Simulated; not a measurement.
# Nb2Ru4S8Na2, LDA +U: a self-consistent calculation at fixed positions

Program: an electronic-structure code (development build), plane waves with its own PAW datasets. The cell is a known structure type with other elements put in, at an estimated volume. It was generated, and needn't be a real material.

## Input

Lengths are in Å, energies in eV and positions fractional. Keys for the starting density, mixing and convergence are left out.

```yaml
crystal:
  lattice:
    - [-7.4093024, 0.0, 0.0]
    - [0.0, 0.0, 5.52446296]
    - [0.0, 9.16058317, 2.76223148]
  atoms:
    - { symbol: Nb, position: [0.75, 0.8638, 0.7756] }
    - { symbol: Nb, position: [0.25, 0.6394, 0.2244] }
    - { symbol: Ru, position: [0.75, 0.3578, 0.7884] }
    - { symbol: Ru, position: [0.25, 0.1462, 0.2116] }
    - { symbol: Ru, position: [0.5, 0.728, 0.0] }
    - { symbol: Ru, position: [0.0, 0.728, 0.0] }
    - { symbol: S, position: [0.75, 0.9936, 0.986] }
    - { symbol: S, position: [0.25, 0.9796, 0.014] }
    - { symbol: S, position: [0.4995, 0.616, 0.7842] }
    - { symbol: S, position: [0.5005, 0.4002, 0.2158] }
    - { symbol: S, position: [0.0005, 0.616, 0.7842] }
    - { symbol: S, position: [0.9995, 0.4002, 0.2158] }
    - { symbol: S, position: [0.75, 0.215, 0.5802] }
    - { symbol: S, position: [0.25, 0.7952, 0.4198] }
    - { symbol: Na, position: [0.75, 0.8259, 0.3614] }
    - { symbol: Na, position: [0.25, 0.1873, 0.6386] }
kpoints:
  mp_grid: { grid: [3, 4, 2], shift: [0.0, 0.5, 0.0] }
magnetization:
  spin_polarized: false
scf:
  occupations: { method: fermi_dirac }
  lower_state_search: "off"
hamiltonian:
  pseudopotentials: { kind: paw }
  xc: lda
  hubbard:
    projectors: all-electron-ortho-atomic
    sites:
      - { species: Nb, l: d, u_eff: 0.71 }
      - { species: Ru, l: d, u_eff: 2.51 }
basis:
  ecutwfc: 420
```

## Result

- Free energy: -41804.8467 eV per cell, -2612.8029 eV per atom (its zero depends on the PAW datasets)
- Energy extrapolated to zero smearing: -41804.7053 eV per cell
- Valence electrons: 156
- k-points at the start of the run: 8
- Spin: not polarised

Electrons near each atom are the smooth valence density's integral over a sphere (radii in Å: Nb 1.40, Ru 1.40, S 1.32, Na 1.40). The spheres may overlap, only waves up to 11 Å⁻¹ are summed, and the values aren't ionic charges.

| Atom | Electrons |
|---|---|
| Nb 1 | 11.96 |
| Nb 2 | 11.96 |
| Ru 3 | 15.41 |
| Ru 4 | 15.41 |
| Ru 5 | 15.43 |
| Ru 6 | 15.43 |
| S 7 | 5.65 |
| S 8 | 5.65 |
| S 9 | 5.54 |
| S 10 | 5.54 |
| S 11 | 5.54 |
| S 12 | 5.54 |
| S 13 | 5.41 |
| S 14 | 5.41 |
| Na 15 | 8.06 |
| Na 16 | 8.06 |

Eigenvalues of the Hubbard occupation matrices (for one spin):

- Nb 1 4d: 0.38 0.42 0.45 0.47 0.49
- Nb 2 4d: 0.38 0.42 0.45 0.47 0.49
- Ru 3 4d: 0.59 0.61 0.74 0.85 0.91
- Ru 4 4d: 0.59 0.61 0.74 0.85 0.91
- Ru 5 4d: 0.62 0.66 0.70 0.84 0.90
- Ru 6 4d: 0.62 0.66 0.70 0.84 0.90

Long-wave Fourier components of the smooth valence density, as its integral over the cell times exp(-iG·r), in electrons:

| h k l | d, Å | Re | Im |
|---|---|---|---|
| 0 0 1 | 9.161 | 36.2 | 0.00 |
| 1 0 1 | 5.761 | -41.1 | 0.00 |
| 1 0 -1 | 5.761 | 41.1 | 0.00 |
| 0 1 0 | 5.289 | -0.21 | 22.2 |
| 0 1 1 | 5.289 | -0.21 | 22.2 |
| 0 0 2 | 4.580 | -20.2 | 0.00 |
| 1 1 0 | 4.305 | -5.20 | -2.97 |
| 1 1 1 | 4.305 | 5.20 | 2.97 |
| 1 -1 0 | 4.305 | 5.20 | -2.97 |
| 1 -1 -1 | 4.305 | -5.20 | 2.97 |
| 0 1 2 | 4.097 | -8.17 | 25.5 |
| 0 1 -1 | 4.097 | -8.17 | 25.5 |
| 1 0 2 | 3.896 | -25.4 | 0.00 |
| 1 0 -2 | 3.896 | 25.4 | 0.00 |

This state isn't known to be the ground state.
